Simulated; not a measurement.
# Ru2SnMn, a composed functional: a self-consistent calculation at fixed positions

Program: an electronic-structure code (development build), plane waves with its own PAW datasets. The cell is a known structure type with other elements put in, at an estimated volume. It was generated, and needn't be a real material.

## Input

Lengths are in Å, energies in eV and positions fractional. Keys for the starting density, mixing and convergence are left out.

```yaml
crystal:
  lattice:
    - [0.0, 3.081835, 3.081835]
    - [3.081835, 0.0, 3.081835]
    - [3.081835, 3.081835, 0.0]
  atoms:
    - { symbol: Ru, position: [0.25, 0.25, 0.25] }
    - { symbol: Ru, position: [0.75, 0.75, 0.75] }
    - { symbol: Sn, position: [0.5, 0.5, 0.5] }
    - { symbol: Mn, position: [0.0, 0.0, 0.0] }
kpoints:
  mp_grid: { grid: [5, 5, 5], shift: [0.0, 0.0, 0.0] }
magnetization:
  spin_polarized: false
scf:
  occupations: { method: fermi_dirac }
  lower_state_search: "off"
hamiltonian:
  pseudopotentials: { kind: paw }
  xc:
    exchange: { pbe: { weight: 1.0, kappa: 1.044, mu: 0.2574 } }
    correlation: { pbe: { weight: 1.0, beta: 0.0782 } }
basis:
  ecutwfc: 420
```

## Result

- Free energy: -21779.8757 eV per cell, -5444.9689 eV per atom (its zero depends on the PAW datasets)
- Energy extrapolated to zero smearing: -21779.7409 eV per cell
- Valence electrons: 61
- k-points at the start of the run: 10
- Spin: not polarised

Electrons near each atom are the smooth valence density's integral over a sphere (radii in Å: Ru 1.40, Sn 1.40, Mn 1.40). The spheres may overlap, only waves up to 11 Å⁻¹ are summed, and the values aren't ionic charges.

| Atom | Electrons |
|---|---|
| Ru 1 | 15.28 |
| Ru 2 | 15.28 |
| Sn 3 | 12.70 |
| Mn 4 | 14.65 |

Long-wave Fourier components of the smooth valence density, as its integral over the cell times exp(-iG·r), in electrons:

| h k l | d, Å | Re | Im |
|---|---|---|---|
| 0 0 1 | 3.559 | 2.13 | 0.00 |
| 0 1 0 | 3.559 | 2.13 | 0.00 |
| 1 0 0 | 3.559 | 2.13 | 0.00 |
| 1 1 1 | 3.559 | 2.13 | 0.00 |
| 0 1 1 | 3.082 | -0.89 | 0.00 |
| 1 0 1 | 3.082 | -0.89 | 0.00 |
| 1 1 0 | 3.082 | -0.89 | 0.00 |
| 0 1 -1 | 2.179 | 27.1 | 0.00 |
| 1 0 -1 | 2.179 | 27.1 | 0.00 |
| 1 1 2 | 2.179 | 27.1 | 0.00 |
| 1 -1 0 | 2.179 | 27.1 | 0.00 |
| 1 2 1 | 2.179 | 27.1 | 0.00 |
| 2 1 1 | 2.179 | 27.1 | 0.00 |
| 0 1 2 | 1.858 | 2.18 | 0.00 |

This state isn't known to be the ground state.
